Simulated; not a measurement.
# Zn, a composed functional: a self-consistent calculation at fixed positions

Program: an electronic-structure code (development build), plane waves with its own PAW datasets. The system is an isolated atom, molecule or cluster in a periodic box.

## Input

Lengths are in Å, energies in eV and positions fractional. Keys for the starting density, mixing and convergence are left out.

```yaml
crystal:
  lattice:
    - [10.465483, 0.0, 0.0]
    - [0.0, 9.724581, 0.0]
    - [0.0, 0.0, 10.271847]
  atoms:
    - { symbol: Zn, position: [0.432398, 0.056747, 0.166421] }
kpoints:
  mp_grid: { grid: [1, 1, 1], shift: [0.0, 0.0, 0.0] }
magnetization:
  spin_polarized: false
scf:
  occupations: { method: methfessel_paxton, width: 0.2147 }
  lower_state_search: "off"
hamiltonian:
  pseudopotentials: { kind: paw }
  xc:
    exchange: { pbe: { weight: 1.0, kappa: 1.046, mu: 0.1136 } }
    correlation: lyp
basis:
  ecutwfc: 420
```

## Result

- Free energy: -3270.6196 eV per cell, -3270.6196 eV per atom (its zero depends on the PAW datasets)
- Energy extrapolated to zero smearing: -3270.6196 eV per cell
- Valence electrons: 12
- k-points at the start of the run: 1
- Spin: not polarised

Electrons near each atom are the smooth valence density's integral over a sphere (radii in Å: Zn 1.40). The spheres may overlap, only waves up to 11 Å⁻¹ are summed, and the values aren't ionic charges.

| Atom | Electrons |
|---|---|
| Zn 1 | 10.82 |

Long-wave Fourier components of the smooth valence density, as its integral over the cell times exp(-iG·r), in electrons:

| h k l | d, Å | Re | Im |
|---|---|---|---|
| 1 0 0 | 10.466 | -10.5 | -4.76 |
| 0 0 1 | 10.272 | 5.78 | -9.98 |
| 0 1 0 | 9.725 | 10.8 | -4.01 |
| 1 0 1 | 7.331 | -9.06 | 6.48 |
| 1 0 -1 | 7.331 | -1.12 | -11.1 |
| 1 1 0 | 7.124 | -11.1 | -0.76 |
| 1 -1 0 | 7.124 | -7.87 | -7.80 |
| 0 1 1 | 7.062 | 1.86 | -10.9 |
| 0 1 -1 | 7.062 | 8.54 | 7.04 |
| 1 1 1 | 5.854 | -5.99 | 8.88 |
| 1 1 -1 | 5.854 | -4.72 | -9.61 |
| 1 -1 1 | 5.854 | -10.3 | 2.80 |
| 1 -1 -1 | 5.854 | 2.71 | -10.4 |
| 2 0 0 | 5.233 | 6.89 | 7.84 |

This state isn't known to be the ground state.
